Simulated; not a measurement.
# Ge6Ta3, PBE: a self-consistent calculation at fixed positions

Program: an electronic-structure code (development build), plane waves with its own PAW datasets. The cell is a crystal's, with a point defect. It was generated, and needn't be a real material.

## Input

Lengths are in Å, energies in eV and positions fractional. Keys for the starting density, mixing and convergence are left out.

```yaml
crystal:
  lattice:
    - [2.406714, 4.313027, -0.028786]
    - [-2.435514, 4.329655, -0.124131]
    - [0.147114, -0.136224, 7.301843]
  atoms:
    - { symbol: Ge, position: [0.489006, 0.496408, 0.501019] }
    - { symbol: Ta, position: [0.50702, 0.994318, 0.831146] }
    - { symbol: Ta, position: [0.01367, 0.490709, 0.160377] }
    - { symbol: Ge, position: [0.14312, 0.119758, 0.472364] }
    - { symbol: Ge, position: [0.85385, 0.258931, 0.813088] }
    - { symbol: Ge, position: [0.694866, 0.106459, 0.181807] }
    - { symbol: Ta, position: [0.814646, 0.837725, 0.510403] }
    - { symbol: Ge, position: [0.170613, 0.658391, 0.792078] }
    - { symbol: Ge, position: [0.333577, 0.826276, 0.157487] }
kpoints:
  mp_grid: { grid: [4, 4, 3], shift: [0.5, 0.5, 0.0] }
magnetization:
  spin_polarized: false
scf:
  occupations: { method: fermi_dirac }
  lower_state_search: "off"
hamiltonian:
  pseudopotentials: { kind: paw }
  xc: pbe
basis:
  ecutwfc: 420
```

## Result

- Free energy: -55564.4362 eV per cell, -6173.8262 eV per atom (its zero depends on the PAW datasets)
- Energy extrapolated to zero smearing: -55564.3626 eV per cell
- Valence electrons: 123
- k-points at the start of the run: 24
- Spin: not polarised

Electrons near each atom are the smooth valence density's integral over a sphere (radii in Å: Ge 1.40, Ta 1.40). The spheres may overlap, only waves up to 11 Å⁻¹ are summed, and the values aren't ionic charges.

| Atom | Electrons |
|---|---|
| Ge 1 | 13.09 |
| Ta 2 | 11.21 |
| Ta 3 | 11.09 |
| Ge 4 | 13.18 |
| Ge 5 | 13.07 |
| Ge 6 | 13.15 |
| Ta 7 | 11.39 |
| Ge 8 | 13.27 |
| Ge 9 | 13.05 |

Long-wave Fourier components of the smooth valence density, as its integral over the cell times exp(-iG·r), in electrons:

| h k l | d, Å | Re | Im |
|---|---|---|---|
| 0 0 1 | 7.294 | -4.55 | 0.76 |
| 1 1 0 | 4.319 | 10.8 | 1.36 |
| 0 1 0 | 4.232 | 9.07 | 0.74 |
| 1 0 0 | 4.212 | 2.07 | -1.83 |
| 1 1 -1 | 3.777 | -1.23 | -2.15 |
| 0 1 -1 | 3.747 | 2.11 | 6.27 |
| 1 0 1 | 3.674 | 0.48 | 5.21 |
| 1 1 1 | 3.659 | -7.44 | 6.33 |
| 0 0 2 | 3.647 | -6.91 | -2.83 |
| 1 0 -1 | 3.621 | 0.75 | -2.58 |
| 0 1 1 | 3.580 | 3.56 | -4.15 |
| 1 1 -2 | 2.837 | -5.36 | -9.49 |
| 0 1 -2 | 2.837 | -10.4 | -1.02 |
| 1 0 2 | 2.780 | -4.20 | 1.66 |

This state isn't known to be the ground state.
